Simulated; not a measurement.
# Rb2F8Au2, r2SCAN: a self-consistent calculation at fixed positions

Program: an electronic-structure code (development build), plane waves with its own PAW datasets. The cell is strained, with displaced atoms. It was generated, and needn't be a real material.

## Input

Lengths are in Å, energies in eV and positions fractional. Keys for the starting density, mixing and convergence are left out.

```yaml
crystal:
  lattice:
    - [0.012023, 6.1502, -0.006881]
    - [6.116512, 0.012023, -0.023893]
    - [3.087174, 3.087708, -5.954048]
  atoms:
    - { symbol: Rb, position: [0.24843, 0.241811, 0.529553] }
    - { symbol: Rb, position: [0.752509, 0.747145, 0.515336] }
    - { symbol: F, position: [0.752039, 0.272106, 0.749656] }
    - { symbol: F, position: [0.249672, 0.455848, 0.77304] }
    - { symbol: F, position: [0.456661, 0.95998, 0.756769] }
    - { symbol: F, position: [0.980219, 0.804445, 0.755247] }
    - { symbol: F, position: [0.696079, 0.531793, 0.259382] }
    - { symbol: F, position: [0.208908, 0.715573, 0.23615] }
    - { symbol: F, position: [0.038037, 0.210857, 0.275502] }
    - { symbol: F, position: [0.551299, 0.07073, 0.223375] }
    - { symbol: Au, position: [0.518762, 0.004979, 0.983967] }
    - { symbol: Au, position: [0.001926, 0.500783, 0.012203] }
kpoints:
  mp_grid: { grid: [4, 4, 3], shift: [0.5, 0.0, 0.0] }
magnetization:
  spin_polarized: false
scf:
  occupations: { method: fermi_dirac }
  lower_state_search: "off"
hamiltonian:
  pseudopotentials: { kind: paw }
  xc: r2scan
basis:
  ecutwfc: 500
```

## Result

- Free energy: -39359.7141 eV per cell, -3279.9762 eV per atom (its zero depends on the PAW datasets)
- Energy extrapolated to zero smearing: -39359.7141 eV per cell
- Valence electrons: 112
- k-points at the start of the run: 24
- Spin: not polarised

Electrons near each atom are the smooth valence density's integral over a sphere (radii in Å: Rb 1.40, F 0.96, Au 1.40). The spheres may overlap, only waves up to 11 Å⁻¹ are summed, and the values aren't ionic charges.

| Atom | Electrons |
|---|---|
| Rb 1 | 7.51 |
| Rb 2 | 7.49 |
| F 3 | 6.79 |
| F 4 | 6.72 |
| F 5 | 6.69 |
| F 6 | 6.65 |
| F 7 | 6.65 |
| F 8 | 6.65 |
| F 9 | 6.64 |
| F 10 | 6.65 |
| Au 11 | 18.06 |
| Au 12 | 17.76 |

Long-wave Fourier components of the smooth valence density, as its integral over the cell times exp(-iG·r), in electrons:

| h k l | d, Å | Re | Im |
|---|---|---|---|
| 0 0 1 | 5.939 | 20.1 | 2.36 |
| 1 0 1 | 5.466 | -0.22 | -1.88 |
| 1 0 0 | 5.457 | 0.22 | 1.03 |
| 0 1 1 | 5.455 | -0.11 | 5.28 |
| 0 1 0 | 5.421 | 1.25 | -2.33 |
| 1 1 1 | 4.345 | -31.2 | 2.40 |
| 1 -1 0 | 4.328 | -31.4 | -0.47 |
| 1 1 2 | 3.519 | -35.3 | 1.29 |
| 1 -1 -1 | 3.504 | -37.2 | 1.98 |
| 1 1 0 | 3.495 | -33.4 | 4.45 |
| 1 -1 1 | 3.491 | -37.9 | 1.07 |
| 0 1 2 | 3.335 | 0.22 | 2.87 |
| 1 0 2 | 3.332 | 0.39 | 0.39 |
| 1 0 -1 | 3.326 | -2.96 | 1.70 |

This state isn't known to be the ground state.
